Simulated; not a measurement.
# Ag3Bi3S6, PBE with spin-orbit coupling: a self-consistent calculation at fixed positions

Program: an electronic-structure code (development build), plane waves with its own PAW datasets. The cell is strained, with displaced atoms. It was generated, and needn't be a real material.

## Input

Lengths are in Å, energies in eV and positions fractional. Keys for the starting density, mixing and convergence are left out.

```yaml
crystal:
  lattice:
    - [2.103348, 3.574868, -0.019221]
    - [-2.091637, 3.568106, -0.013246]
    - [-0.027985, -0.087783, 19.701137]
  atoms:
    - { symbol: Ag, position: [0.01247, 0.978403, 0.001749] }
    - { symbol: Ag, position: [0.325679, 0.341012, 0.669479] }
    - { symbol: Ag, position: [0.683931, 0.638556, 0.333177] }
    - { symbol: Bi, position: [0.998183, 0.011143, 0.501589] }
    - { symbol: Bi, position: [0.336901, 0.344587, 0.16196] }
    - { symbol: Bi, position: [0.632701, 0.673392, 0.830923] }
    - { symbol: S, position: [0.977256, 0.010224, 0.246083] }
    - { symbol: S, position: [0.04821, 0.934723, 0.741914] }
    - { symbol: S, position: [0.33333, 0.335011, 0.922812] }
    - { symbol: S, position: [0.657773, 0.676948, 0.08042] }
    - { symbol: S, position: [0.318978, 0.348046, 0.40295] }
    - { symbol: S, position: [0.659046, 0.693973, 0.598113] }
kpoints:
  mp_grid: { grid: [5, 5, 1], shift: [0.0, 0.5, 0.0] }
magnetization:
  noncollinear: true
  spin_orbit: true
scf:
  occupations: { method: gaussian, width: 0.0622 }
hamiltonian:
  pseudopotentials: { kind: paw_fr }
  xc: pbe
basis:
  ecutwfc: 420
```

## Result

- Free energy: -65507.6955 eV per cell, -5458.9746 eV per atom (its zero depends on the PAW datasets)
- Energy extrapolated to zero smearing: -65507.6955 eV per cell
- Valence electrons: 138
- k-points at the start of the run: 13
- Spin: spinor wavefunctions, with every site's spin moment under 0.01 μB

Electrons near each atom are the smooth valence density's integral over a sphere (radii in Å: Ag 1.40, Bi 1.40, S 1.32). The spheres may overlap, only waves up to 11 Å⁻¹ are summed, and the values aren't ionic charges.

| Atom | Electrons |
|---|---|
| Ag 1 | 17.83 |
| Ag 2 | 17.90 |
| Ag 3 | 17.84 |
| Bi 4 | 12.57 |
| Bi 5 | 12.63 |
| Bi 6 | 12.61 |
| S 7 | 5.15 |
| S 8 | 5.19 |
| S 9 | 5.12 |
| S 10 | 5.19 |
| S 11 | 5.12 |
| S 12 | 5.12 |

Long-wave Fourier components of the smooth valence density, as the integral over the cell of the density times exp(-iG·r), in electrons:

| h k l | d, Å | Re | Im |
|---|---|---|---|
| 0 0 1 | 19.701 | 1.06 | 0.34 |
| 0 0 2 | 9.850 | -1.46 | -1.95 |
| 0 0 3 | 6.567 | 17.7 | -2.74 |
| 0 0 4 | 4.925 | -1.12 | -0.12 |
| 0 0 5 | 3.940 | -0.71 | 1.48 |
| 1 0 0 | 3.622 | -0.02 | -2.53 |
| 0 1 0 | 3.612 | -2.86 | 2.42 |
| 1 1 0 | 3.571 | 2.64 | 0.41 |
| 1 0 -1 | 3.567 | -5.57 | 0.15 |
| 1 0 1 | 3.558 | 15.0 | -4.59 |
| 0 1 -1 | 3.554 | 3.87 | 0.70 |
| 0 1 1 | 3.552 | 11.8 | 4.40 |
| 1 1 -1 | 3.520 | 14.4 | 2.28 |
| 1 1 1 | 3.509 | 1.15 | 1.23 |

This state isn't known to be the ground state.
